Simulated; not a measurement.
# PbMn3Fe, PBE0: a self-consistent calculation at fixed positions

Program: an electronic-structure code (development build), plane waves with its own PAW datasets. The cell is a known structure type with other elements put in, at an estimated volume. It was generated, and needn't be a real material.

## Input

Lengths are in Å, energies in eV and positions fractional. Keys for the starting density, mixing and convergence are left out.

```yaml
crystal:
  lattice:
    - [4.152825, 0.0, 0.0]
    - [0.0, 4.152825, 0.0]
    - [0.0, 0.0, 4.152825]
  atoms:
    - { symbol: Pb, position: [0.0, 0.0, 0.0], spin: 0.0 }
    - { symbol: Mn, position: [0.0, 0.5, 0.5], spin: 4.5 }
    - { symbol: Mn, position: [0.5, 0.0, 0.5], spin: 4.5 }
    - { symbol: Mn, position: [0.5, 0.5, 0.0], spin: 4.5 }
    - { symbol: Fe, position: [0.5, 0.5, 0.5], spin: 4.0 }
kpoints:
  mp_grid: { grid: [4, 4, 4], shift: [0, 0, 0] }
magnetization:
  spin_polarized: true
scf:
  occupations: { method: fermi_dirac }
hamiltonian:
  pseudopotentials: { kind: paw }
  xc: pbe0
basis:
  ecutwfc: 420
```

## Result

- Free energy: -28074.0145 eV per cell, -5614.8029 eV per atom (its zero depends on the PAW datasets)
- Energy extrapolated to zero smearing: -28074.0080 eV per cell
- Valence electrons: 75
- k-points at the start of the run: 10
- Spin: collinear
- Total spin moment of the cell: about 6.0 μB

Electrons near each atom are the smooth valence density's integral over a sphere (radii in Å: Pb 1.40, Mn 1.40, Fe 1.40). The spheres may overlap, only waves up to 11 Å⁻¹ are summed, and the values aren't ionic charges. The spin moments are the program's own, from other spheres that don't overlap.

| Atom | Electrons | Spin moment, μB |
|---|---|---|
| Pb 1 | 12.23 | 0.03 |
| Mn 2 | 14.95 | 3.46 |
| Mn 3 | 14.95 | 3.46 |
| Mn 4 | 14.93 | -3.26 |
| Fe 5 | 17.63 | 1.80 |

Long-wave Fourier components of the smooth valence density, as its integral over the cell times exp(-iG·r), in electrons:

| h k l | d, Å | Re | Im |
|---|---|---|---|
| 0 0 1 | 4.153 | -15.8 | 0.00 |
| 0 1 0 | 4.153 | -15.7 | 0.00 |
| 1 0 0 | 4.153 | -15.7 | 0.00 |
| 0 1 1 | 2.937 | 8.57 | 0.00 |
| 0 1 -1 | 2.937 | 8.57 | 0.00 |
| 1 0 1 | 2.937 | 8.57 | 0.00 |
| 1 0 -1 | 2.937 | 8.57 | 0.00 |
| 1 1 0 | 2.937 | 8.48 | 0.00 |
| 1 -1 0 | 2.937 | 8.48 | 0.00 |
| 1 1 1 | 2.398 | 22.3 | 0.00 |
| 1 1 -1 | 2.398 | 22.3 | 0.00 |
| 1 -1 1 | 2.398 | 22.3 | 0.00 |
| 1 -1 -1 | 2.398 | 22.3 | 0.00 |
| 0 0 2 | 2.076 | 36.7 | 0.00 |

This state isn't known to be the ground state.
